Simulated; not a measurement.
# N2Nb2Cr2PtTi, PBEsol +U: a self-consistent calculation at fixed positions

Program: an electronic-structure code (development build), plane waves with its own PAW datasets. The cell is a stack of two films. It was generated, and needn't be a real material.

## Input

Lengths are in Å, energies in eV and positions fractional. Keys for the starting density, mixing and convergence are left out.

```yaml
crystal:
  lattice:
    - [3.092845, -0.01008, 0.009929]
    - [-0.01008, 3.086527, -0.010186]
    - [0.035579, -0.036498, 11.035649]
  atoms:
    - { symbol: "N", position: [0.242309, 0.144689, 0.54347] }
    - { symbol: "N", position: [0.824136, 0.63149, 0.106589] }
    - { symbol: Nb, position: [0.268703, 0.165347, 0.100904] }
    - { symbol: Nb, position: [0.772964, 0.681985, 0.561993] }
    - { symbol: Cr, position: [0.183195, 0.175025, 0.349228] }
    - { symbol: Cr, position: [0.746471, 0.623569, 0.256915] }
    - { symbol: Pt, position: [0.035696, 0.599503, 0.887687] }
    - { symbol: Ti, position: [0.634492, 0.227933, 0.737607] }
kpoints:
  mp_grid: { grid: [6, 6, 2], shift: [0.5, 0.5, 0.5] }
magnetization:
  spin_polarized: false
scf:
  occupations: { method: cold, width: 0.0369 }
  lower_state_search: "off"
hamiltonian:
  pseudopotentials: { kind: paw }
  xc: pbesol
  hubbard:
    projectors: all-electron-ortho-atomic
    sites:
      - { species: Cr, l: d, u_eff: 1.92 }
      - { species: Ti, l: d, u_eff: 2.17 }
basis:
  ecutwfc: 420
```

## Result

- Free energy: -31299.2020 eV per cell, -3912.4003 eV per atom (its zero depends on the PAW datasets)
- Energy extrapolated to zero smearing: -31299.2016 eV per cell
- Valence electrons: 94
- k-points at the start of the run: 36
- Spin: not polarised

Electrons near each atom are the smooth valence density's integral over a sphere (radii in Å: N 1.02, Nb 1.40, Cr 1.40, Pt 1.40, Ti 1.40). The spheres may overlap, only waves up to 11 Å⁻¹ are summed, and the values aren't ionic charges.

| Atom | Electrons |
|---|---|
| N 1 | 4.95 |
| N 2 | 5.27 |
| Nb 3 | 11.77 |
| Nb 4 | 11.81 |
| Cr 5 | 13.78 |
| Cr 6 | 14.75 |
| Pt 7 | 17.03 |
| Ti 8 | 11.29 |

Eigenvalues of the Hubbard occupation matrices (for one spin):

- Cr 5 3d: 0.41 0.47 0.48 0.51 0.70
- Cr 6 3d: 0.41 0.49 0.50 0.54 0.65
- Ti 8 3d: 0.21 0.23 0.24 0.29 0.45

Long-wave Fourier components of the smooth valence density, as its integral over the cell times exp(-iG·r), in electrons:

| h k l | d, Å | Re | Im |
|---|---|---|---|
| 0 0 1 | 11.035 | 1.44 | -6.16 |
| 0 0 2 | 5.518 | -8.39 | 2.36 |
| 0 0 3 | 3.678 | -3.32 | 9.39 |
| 1 0 0 | 3.093 | 11.5 | 3.71 |
| 0 1 0 | 3.086 | -10.2 | -2.48 |
| 1 0 1 | 2.983 | 0.36 | -4.80 |
| 0 1 -1 | 2.977 | -6.55 | 6.58 |
| 1 0 -1 | 2.973 | 10.9 | -2.77 |
| 0 1 1 | 2.967 | -8.12 | 1.34 |
| 0 0 4 | 2.759 | -7.74 | -15.5 |
| 1 0 2 | 2.705 | 15.1 | 1.11 |
| 0 1 -2 | 2.701 | 3.07 | 9.42 |
| 1 0 -2 | 2.691 | -3.55 | -22.9 |
| 0 1 2 | 2.686 | 3.18 | -0.27 |

This state isn't known to be the ground state.
